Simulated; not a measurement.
# SrZn2P2, PBE: a self-consistent calculation at fixed positions

Program: an electronic-structure code (development build), plane waves with its own PAW datasets. The cell is a known structure type with other elements put in, then strained and with its atoms displaced. It was generated, and needn't be a real material.

## Input

Lengths are in Å, energies in eV and positions fractional. Keys for the starting density, mixing and convergence are left out.

```yaml
crystal:
  lattice:
    - [-2.754163, 2.671667, 0.014722]
    - [-0.02364, 2.680576, 6.258616]
    - [2.759523, 2.677086, -0.009159]
  atoms:
    - { symbol: Sr, position: [0.034821, 0.024433, 0.028657] }
    - { symbol: Zn, position: [0.751468, 0.496673, 0.262691] }
    - { symbol: Zn, position: [0.275655, 0.47906, 0.779693] }
    - { symbol: P, position: [0.644761, 0.740153, 0.618926] }
    - { symbol: P, position: [0.425918, 0.260379, 0.364957] }
kpoints:
  mp_grid: { grid: [5, 3, 5], shift: [0.0, 0.0, 0.0] }
magnetization:
  spin_polarized: false
scf:
  occupations: { method: fermi_dirac }
  lower_state_search: "off"
hamiltonian:
  pseudopotentials: { kind: paw }
  xc: pbe
basis:
  ecutwfc: 420
```

## Result

- Free energy: -11696.2188 eV per cell, -2339.2438 eV per atom (its zero depends on the PAW datasets)
- Energy extrapolated to zero smearing: -11696.2142 eV per cell
- Valence electrons: 44
- k-points at the start of the run: 38
- Spin: not polarised

Electrons near each atom are the smooth valence density's integral over a sphere (radii in Å: Sr 1.40, Zn 1.40, P 1.39). The spheres may overlap, only waves up to 11 Å⁻¹ are summed, and the values aren't ionic charges.

| Atom | Electrons |
|---|---|
| Sr 1 | 8.07 |
| Zn 2 | 11.62 |
| Zn 3 | 11.59 |
| P 4 | 4.61 |
| P 5 | 4.81 |

Long-wave Fourier components of the smooth valence density, as the integral over the cell of the density times exp(-iG·r), in electrons:

| h k l | d, Å | Re | Im |
|---|---|---|---|
| 0 1 0 | 6.256 | -14.2 | -2.85 |
| 0 0 1 | 3.678 | 2.89 | -1.38 |
| 1 1 0 | 3.675 | 2.69 | -1.39 |
| 0 1 1 | 3.669 | 1.85 | -2.07 |
| 1 0 0 | 3.659 | 0.15 | -0.21 |
| 0 2 0 | 3.128 | 17.5 | 1.13 |
| 1 2 0 | 2.833 | 6.93 | -2.72 |
| 0 1 -1 | 2.832 | 5.00 | -0.37 |
| 0 2 1 | 2.820 | 5.31 | -1.89 |
| 1 -1 0 | 2.813 | 8.45 | -1.11 |
| 1 0 -1 | 2.757 | -9.03 | -1.78 |
| 1 1 1 | 2.674 | -9.54 | -0.31 |
| 1 1 -1 | 2.531 | 18.3 | 1.28 |
| 1 -1 -1 | 2.515 | 18.8 | -0.03 |

This state isn't known to be the ground state.
